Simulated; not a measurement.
# Y2O2Br2, r2SCAN: a self-consistent calculation at fixed positions

Program: an electronic-structure code (development build), plane waves with its own PAW datasets. The cell is a known structure type with other elements put in, at an estimated volume. It was generated, and needn't be a real material.

## Input

Lengths are in Å, energies in eV and positions fractional. Keys for the starting density, mixing and convergence are left out.

```yaml
crystal:
  lattice:
    - [4.077991, 0.0, 0.0]
    - [0.0, 4.077991, 0.0]
    - [0.0, 0.0, 6.892776]
  atoms:
    - { symbol: "Y", position: [0.0, 0.5, 0.18] }
    - { symbol: "Y", position: [0.5, 0.0, 0.82] }
    - { symbol: O, position: [0.0, 0.0, 0.0] }
    - { symbol: O, position: [0.5, 0.5, 0.0] }
    - { symbol: Br, position: [0.0, 0.5, 0.64] }
    - { symbol: Br, position: [0.5, 0.0, 0.36] }
kpoints:
  mp_grid: { grid: [5, 5, 3], shift: [0.5, 0.5, 0.5] }
magnetization:
  spin_polarized: false
scf:
  occupations: { method: fermi_dirac }
  lower_state_search: "off"
hamiltonian:
  pseudopotentials: { kind: paw }
  xc: r2scan
basis:
  ecutwfc: 500
```

## Result

- Free energy: -14455.4684 eV per cell, -2409.2447 eV per atom (its zero depends on the PAW datasets)
- Energy extrapolated to zero smearing: -14455.4684 eV per cell
- Valence electrons: 48
- k-points at the start of the run: 12
- Spin: not polarised

Electrons near each atom are the smooth valence density's integral over a sphere (radii in Å: Y 1.40, O 0.95, Br 1.40). The spheres may overlap, only waves up to 11 Å⁻¹ are summed, and the values aren't ionic charges.

| Atom | Electrons |
|---|---|
| Y 1 | 8.72 |
| Y 2 | 8.72 |
| O 3 | 5.69 |
| O 4 | 5.69 |
| Br 5 | 6.19 |
| Br 6 | 6.19 |

Long-wave Fourier components of the smooth valence density, as its integral over the cell times exp(-iG·r), in electrons:

| h k l | d, Å | Re | Im |
|---|---|---|---|
| 0 0 1 | 6.893 | 11.9 | 0.00 |
| 0 1 1 | 3.510 | 0.00 | 5.27 |
| 0 1 -1 | 3.510 | 0.00 | -5.27 |
| 1 0 1 | 3.510 | 0.00 | -5.27 |
| 1 0 -1 | 3.510 | 0.00 | 5.27 |
| 0 0 2 | 3.446 | 1.10 | 0.00 |
| 1 1 0 | 2.884 | -6.35 | 0.00 |
| 1 -1 0 | 2.884 | -6.35 | 0.00 |
| 1 1 1 | 2.660 | 7.46 | 0.00 |
| 1 1 -1 | 2.660 | 7.46 | 0.00 |
| 1 -1 1 | 2.660 | 7.46 | 0.00 |
| 1 -1 -1 | 2.660 | 7.46 | 0.00 |
| 0 1 2 | 2.632 | 0.00 | 11.2 |
| 0 1 -2 | 2.632 | 0.00 | -11.2 |

This state isn't known to be the ground state.
